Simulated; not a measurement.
# Fe2AlB2, PBE: a self-consistent calculation at fixed positions

Program: an electronic-structure code (development build), plane waves with its own PAW datasets. The cell is a slab in vacuum. It was generated, and needn't be a real material.

## Input

Lengths are in Å, energies in eV and positions fractional. Keys for the starting density, mixing and convergence are left out.

```yaml
crystal:
  lattice:
    - [5.646212, 0.0, 0.0]
    - [-0.019686, 2.804186, 0.0]
    - [0.0, 0.0, 19.23612489]
  atoms:
    - { symbol: Fe, position: [0.838135, 0.028795, 0.53597382] }
    - { symbol: Fe, position: [0.363932, 0.015514, 0.49784254] }
    - { symbol: Al, position: [0.016798, 0.481587, 0.44187694] }
    - { symbol: B, position: [0.644768, 0.511602, 0.47289229] }
    - { symbol: B, position: [0.535041, 0.510791, 0.55812306] }
kpoints:
  mp_grid: { grid: [3, 6, 1], shift: [0.0, 0.5, 0.0] }
magnetization:
  spin_polarized: false
scf:
  occupations: { method: fermi_dirac }
  lower_state_search: "off"
hamiltonian:
  pseudopotentials: { kind: paw }
  xc: pbe
efield:
  axis: 3
  dipole_correction: true
basis:
  ecutwfc: 420
```

## Result

- Free energy: -9805.8634 eV per cell, -1961.1727 eV per atom (its zero depends on the PAW datasets)
- Energy extrapolated to zero smearing: -9805.7554 eV per cell
- Valence electrons: 41
- k-points at the start of the run: 9
- Spin: not polarised

Electrons near each atom are the smooth valence density's integral over a sphere (radii in Å: Fe 1.40, Al 1.40, B 1.15). The spheres may overlap, only waves up to 11 Å⁻¹ are summed, and the values aren't ionic charges.

| Atom | Electrons |
|---|---|
| Fe 1 | 15.79 |
| Fe 2 | 15.94 |
| Al 3 | 2.19 |
| B 4 | 2.92 |
| B 5 | 2.79 |

Long-wave Fourier components of the smooth valence density, as its integral over the cell times exp(-iG·r), in electrons:

| h k l | d, Å | Re | Im |
|---|---|---|---|
| 0 0 1 | 19.236 | -39.6 | 2.87 |
| 0 0 2 | 9.618 | 35.8 | -5.53 |
| 0 0 3 | 6.412 | -30.5 | 7.75 |
| 1 0 0 | 5.646 | -3.93 | 3.54 |
| 1 0 1 | 5.418 | 1.23 | -2.50 |
| 1 0 -1 | 5.418 | 6.79 | -3.79 |
| 1 0 2 | 4.869 | 1.02 | 0.56 |
| 1 0 -2 | 4.869 | -9.50 | 3.49 |
| 0 0 4 | 4.809 | 24.7 | -9.30 |
| 1 0 3 | 4.237 | -2.65 | 2.17 |
| 1 0 -3 | 4.237 | 11.8 | -2.85 |
| 0 0 5 | 3.847 | -19.1 | 10.1 |
| 1 0 4 | 3.661 | 3.59 | -5.33 |
| 1 0 -4 | 3.661 | -13.4 | 1.98 |

This state isn't known to be the ground state.
